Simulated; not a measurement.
# Lu4B8Rh4, r2SCAN: a self-consistent calculation at fixed positions

Program: an electronic-structure code (development build), plane waves with its own PAW datasets. The cell is a known structure type with other elements put in, at an estimated volume. It was generated, and needn't be a real material.

## Input

Lengths are in Å, energies in eV and positions fractional. Keys for the starting density, mixing and convergence are left out.

```yaml
crystal:
  lattice:
    - [5.8438988, 0.0, 0.0]
    - [0.0, 3.73834936, 0.0]
    - [0.0, 0.0, 8.83922164]
  atoms:
    - { symbol: Lu, position: [0.2385, 0.25, 0.3181] }
    - { symbol: Lu, position: [0.2615, 0.75, 0.8181] }
    - { symbol: Lu, position: [0.7385, 0.25, 0.1819] }
    - { symbol: Lu, position: [0.7615, 0.75, 0.6819] }
    - { symbol: B, position: [0.2318, 0.25, 0.0282] }
    - { symbol: B, position: [0.2682, 0.75, 0.5282] }
    - { symbol: B, position: [0.7318, 0.25, 0.4718] }
    - { symbol: B, position: [0.7682, 0.75, 0.9718] }
    - { symbol: Rh, position: [0.5832, 0.25, 0.9008] }
    - { symbol: Rh, position: [0.9168, 0.75, 0.4008] }
    - { symbol: Rh, position: [0.0832, 0.25, 0.5992] }
    - { symbol: Rh, position: [0.4168, 0.75, 0.0992] }
    - { symbol: B, position: [0.9573, 0.25, 0.8413] }
    - { symbol: B, position: [0.5427, 0.75, 0.3413] }
    - { symbol: B, position: [0.4573, 0.25, 0.6587] }
    - { symbol: B, position: [0.0427, 0.75, 0.1587] }
kpoints:
  mp_grid: { grid: [3, 5, 2], shift: [0.5, 0.5, 0.0] }
magnetization:
  spin_polarized: false
scf:
  occupations: { method: fermi_dirac }
  lower_state_search: "off"
hamiltonian:
  pseudopotentials: { kind: paw }
  xc: r2scan
basis:
  ecutwfc: 500
```

## Result

- Free energy: -85890.2128 eV per cell, -5368.1383 eV per atom (its zero depends on the PAW datasets)
- Energy extrapolated to zero smearing: -85890.0498 eV per cell
- Valence electrons: 192
- k-points at the start of the run: 12
- Spin: not polarised

Electrons near each atom are the smooth valence density's integral over a sphere (radii in Å: Lu 1.40, B 1.15, Rh 1.40). The spheres may overlap, only waves up to 11 Å⁻¹ are summed, and the values aren't ionic charges.

| Atom | Electrons |
|---|---|
| Lu 1 | 23.31 |
| Lu 2 | 23.31 |
| Lu 3 | 23.31 |
| Lu 4 | 23.31 |
| B 5 | 2.68 |
| B 6 | 2.68 |
| B 7 | 2.68 |
| B 8 | 2.68 |
| Rh 9 | 16.83 |
| Rh 10 | 16.83 |
| Rh 11 | 16.83 |
| Rh 12 | 16.83 |
| B 13 | 2.68 |
| B 14 | 2.68 |
| B 15 | 2.68 |
| B 16 | 2.68 |

Long-wave Fourier components of the smooth valence density, as its integral over the cell times exp(-iG·r), in electrons:

| h k l | d, Å | Re | Im |
|---|---|---|---|
| 1 0 1 | 4.875 | -36.7 | 0.00 |
| 1 0 -1 | 4.875 | -36.7 | 0.00 |
| 0 0 2 | 4.420 | -32.5 | 0.00 |
| 1 0 2 | 3.525 | 29.8 | 0.00 |
| 1 0 -2 | 3.525 | -29.8 | 0.00 |
| 0 1 1 | 3.443 | -35.3 | 0.00 |
| 0 1 -1 | 3.443 | 35.3 | 0.00 |
| 1 1 1 | 2.966 | 41.1 | 0.00 |
| 1 1 -1 | 2.966 | 41.1 | 0.00 |
| 1 -1 1 | 2.966 | -41.1 | 0.00 |
| 1 -1 -1 | 2.966 | -41.1 | 0.00 |
| 2 0 0 | 2.922 | -46.8 | 0.00 |
| 2 0 1 | 2.774 | 9.52 | 0.00 |
| 2 0 -1 | 2.774 | -9.52 | 0.00 |

This state isn't known to be the ground state.
